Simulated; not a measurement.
# Na2Ga2Te4, a composed functional: a self-consistent calculation at fixed positions

Program: an electronic-structure code (development build), plane waves with its own PAW datasets. The cell is a known structure type with other elements put in, then strained and with its atoms displaced. It was generated, and needn't be a real material.

## Input

Lengths are in Å, energies in eV and positions fractional. Keys for the starting density, mixing and convergence are left out.

```yaml
crystal:
  lattice:
    - [-4.026063, 4.316449, 3.701493]
    - [4.021469, -4.318796, 3.698919]
    - [4.001484, 4.294216, -3.704182]
  atoms:
    - { symbol: Na, position: [0.250932, 0.250539, 0.00078] }
    - { symbol: Na, position: [0.751824, 0.747136, 0.004162] }
    - { symbol: Ga, position: [0.753341, 0.246194, 0.500821] }
    - { symbol: Ga, position: [0.250396, 0.748271, 0.498953] }
    - { symbol: Te, position: [0.6778, 0.184374, 0.858584] }
    - { symbol: Te, position: [0.171868, 0.317422, 0.494882] }
    - { symbol: Te, position: [0.323493, 0.826937, 0.155744] }
    - { symbol: Te, position: [0.812798, 0.680032, 0.49674] }
kpoints:
  mp_grid: { grid: [2, 2, 2], shift: [0, 0, 0] }
magnetization:
  spin_polarized: false
scf:
  occupations: { method: fermi_dirac, width: 0.0447 }
hamiltonian:
  pseudopotentials: { kind: paw }
  xc: { exchange: pbe, correlation: pbe, exx: { coeff: 0.057 } }
basis:
  ecutwfc: 420
```

## Result

The hybrid ran on the mesh above. Its free energy and density were then corrected to a 3×4×3 mesh, by adding the change that a PBE run showed between the two meshes.

- Free energy: -38466.6183 eV per cell, -4808.3273 eV per atom (its zero depends on the PAW datasets)
- Valence electrons: 108
- k-points at the start of the run: 8
- Spin: not polarised

Electrons near each atom are the smooth valence density's integral over a sphere (radii in Å: Na 1.40, Ga 1.40, Te 1.40). The spheres may overlap, only waves up to 11 Å⁻¹ are summed, and the values aren't ionic charges.

| Atom | Electrons |
|---|---|
| Na 1 | 8.12 |
| Na 2 | 8.12 |
| Ga 3 | 11.77 |
| Ga 4 | 11.76 |
| Te 5 | 14.08 |
| Te 6 | 14.08 |
| Te 7 | 14.10 |
| Te 8 | 14.05 |

Long-wave Fourier components of the smooth valence density, as the integral over the cell of the density times exp(-iG·r), in electrons:

| h k l | d, Å | Re | Im |
|---|---|---|---|
| 1 -1 0 | 5.887 | -16.8 | 0.23 |
| 0 0 1 | 5.853 | -18.1 | -1.70 |
| 0 1 -1 | 5.614 | -1.79 | -0.36 |
| 1 0 0 | 5.611 | -0.11 | 0.63 |
| 1 0 -1 | 5.443 | 0.72 | 0.25 |
| 0 1 0 | 5.436 | 0.36 | -0.49 |
| 1 -1 1 | 4.305 | 6.53 | -1.88 |
| 1 -1 -1 | 4.011 | 6.29 | -1.87 |
| 1 1 -1 | 3.700 | 10.3 | 0.49 |
| 2 -1 0 | 3.382 | 29.1 | 2.06 |
| 1 -2 1 | 3.382 | 29.9 | 1.40 |
| 0 1 -2 | 3.371 | -29.4 | -0.73 |
| 1 0 1 | 3.368 | -29.4 | 0.33 |
| 2 -1 -1 | 3.271 | -28.1 | -1.88 |

This state isn't known to be the ground state.
